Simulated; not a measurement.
# B8Mo2Sm2, r2SCAN: a self-consistent calculation at fixed positions

Program: an electronic-structure code (development build), plane waves with its own PAW datasets. The cell is a known structure type with other elements put in, then strained and with its atoms displaced. It was generated, and needn't be a real material.

## Input

Lengths are in Å, energies in eV and positions fractional. Keys for the starting density, mixing and convergence are left out.

```yaml
crystal:
  lattice:
    - [3.669659, 4.746345, -0.104224]
    - [3.818041, -4.86128, 0.113321]
    - [-0.004585, 0.084941, -3.783934]
  atoms:
    - { symbol: B, position: [0.366162, 0.386568, 0.489248] }
    - { symbol: B, position: [0.663451, 0.639177, 0.477885] }
    - { symbol: Mo, position: [0.183699, 0.155608, 0.982341] }
    - { symbol: Mo, position: [0.853121, 0.844591, 0.977791] }
    - { symbol: B, position: [0.111965, 0.916482, 0.518589] }
    - { symbol: B, position: [0.908681, 0.061657, 0.498637] }
    - { symbol: B, position: [0.402054, 0.103907, 0.519853] }
    - { symbol: B, position: [0.627133, 0.90999, 0.540286] }
    - { symbol: B, position: [0.070735, 0.376861, 0.515307] }
    - { symbol: B, position: [0.937694, 0.618278, 0.508183] }
    - { symbol: Sm, position: [0.277076, 0.71496, 0.004156] }
    - { symbol: Sm, position: [0.718027, 0.301411, 0.017818] }
kpoints:
  mp_grid: { grid: [3, 3, 5], shift: [0.5, 0.0, 0.5] }
magnetization:
  spin_polarized: false
scf:
  occupations: { method: fermi_dirac }
  lower_state_search: standard
hamiltonian:
  pseudopotentials: { kind: paw }
  xc: r2scan
basis:
  ecutwfc: 500
```

## Result

- Free energy: -27698.7358 eV per cell, -2308.2280 eV per atom (its zero depends on the PAW datasets)
- Energy extrapolated to zero smearing: -27698.5738 eV per cell
- Valence electrons: 84
- k-points at the start of the run: 23
- Spin: not polarised

Electrons near each atom are the smooth valence density's integral over a sphere (radii in Å: B 1.15, Mo 1.40, Sm 1.40). The spheres may overlap, only waves up to 11 Å⁻¹ are summed, and the values aren't ionic charges.

| Atom | Electrons |
|---|---|
| B 1 | 2.99 |
| B 2 | 3.14 |
| Mo 3 | 13.08 |
| Mo 4 | 13.18 |
| B 5 | 3.43 |
| B 6 | 3.40 |
| B 7 | 3.07 |
| B 8 | 3.14 |
| B 9 | 3.03 |
| B 10 | 3.19 |
| Sm 11 | 13.87 |
| Sm 12 | 13.79 |

Long-wave Fourier components of the smooth valence density, as its integral over the cell times exp(-iG·r), in electrons:

| h k l | d, Å | Re | Im |
|---|---|---|---|
| 0 1 0 | 5.992 | 7.61 | 0.74 |
| 1 0 0 | 5.816 | 8.81 | -1.21 |
| 1 -1 0 | 4.798 | 3.41 | -4.18 |
| 0 0 1 | 3.781 | 24.9 | 1.76 |
| 1 1 0 | 3.743 | 8.77 | 0.86 |
| 0 1 -1 | 3.241 | 4.51 | -2.25 |
| 1 0 1 | 3.209 | 4.56 | 0.19 |
| 0 1 1 | 3.156 | 2.45 | 2.31 |
| 1 0 -1 | 3.133 | 2.90 | -2.64 |
| 1 -1 1 | 3.037 | -2.85 | -0.09 |
| 0 2 0 | 2.996 | -17.5 | 1.69 |
| 1 -2 0 | 2.975 | 18.4 | 0.16 |
| 2 -1 0 | 2.909 | 13.6 | -0.31 |
| 2 0 0 | 2.908 | -20.4 | 1.03 |

This state isn't known to be the ground state.
